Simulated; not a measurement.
# SmTe, PBEsol +U with spin-orbit coupling: a self-consistent calculation at fixed positions

Program: an electronic-structure code (development build), plane waves with its own PAW datasets. The cell is a known structure type with other elements put in, at an estimated volume. It was generated, and needn't be a real material.

## Input

Lengths are in Å, energies in eV and positions fractional. Keys for the starting density, mixing and convergence are left out.

```yaml
crystal:
  lattice:
    - [0.0, 3.26512162, 3.26512162]
    - [3.26512162, 0.0, 3.26512162]
    - [3.26512162, 3.26512162, 0.0]
  atoms:
    - { symbol: Sm, position: [0.0, 0.0, 0.0] }
    - { symbol: Te, position: [0.5, 0.5, 0.5] }
kpoints:
  mp_grid: { grid: [5, 5, 5], shift: [0.0, 0.0, 0.0] }
magnetization:
  noncollinear: true
  spin_orbit: true
scf:
  occupations: { method: fermi_dirac, width: 0.0239 }
hamiltonian:
  pseudopotentials: { kind: paw_fr }
  xc: pbesol
  hubbard:
    projectors: all-electron-ortho-atomic
    sites: [{ species: Sm, l: f, u_eff: 4.66 }]
    double_counting: amf
basis:
  ecutwfc: 420
```

## Result

- Free energy: -15064.0116 eV per cell, -7532.0058 eV per atom (its zero depends on the PAW datasets)
- Energy extrapolated to zero smearing: -15064.0108 eV per cell
- Valence electrons: 32
- k-points at the start of the run: 10
- Spin: spinor wavefunctions, with every site's spin moment under 0.01 μB

Electrons near each atom are the smooth valence density's integral over a sphere (radii in Å: Sm 1.40, Te 1.40). The spheres may overlap, only waves up to 11 Å⁻¹ are summed, and the values aren't ionic charges.

| Atom | Electrons |
|---|---|
| Sm 1 | 13.75 |
| Te 2 | 14.24 |

Eigenvalues of the Hubbard occupation matrices (spin and orbital together):

- Sm 1 4f: 0.00 0.00 0.00 0.00 0.00 0.00 0.00 0.00 0.98 0.98 0.98 0.98 0.99 0.99

Long-wave Fourier components of the smooth valence density, as its integral over the cell times exp(-iG·r), in electrons:

| h k l | d, Å | Re | Im |
|---|---|---|---|
| 0 0 1 | 3.770 | -0.68 | 0.00 |
| 0 1 0 | 3.770 | -0.68 | 0.00 |
| 1 0 0 | 3.770 | -0.68 | 0.00 |
| 1 1 1 | 3.770 | -0.68 | 0.00 |
| 0 1 1 | 3.265 | 19.6 | 0.00 |
| 1 0 1 | 3.265 | 19.6 | 0.00 |
| 1 1 0 | 3.265 | 19.6 | 0.00 |
| 0 1 -1 | 2.309 | 13.7 | 0.00 |
| 1 0 -1 | 2.309 | 13.7 | 0.00 |
| 1 1 2 | 2.309 | 13.7 | 0.00 |
| 1 2 1 | 2.309 | 13.7 | 0.00 |
| 1 -1 0 | 2.309 | 13.7 | 0.00 |
| 2 1 1 | 2.309 | 13.7 | 0.00 |
| 0 1 2 | 1.969 | -0.65 | 0.00 |

A later search on this cell and these settings reached a state 471 meV per atom lower, so the state above isn't the ground state. An open f shell has many self-consistent states, and a run often ends in a higher one.
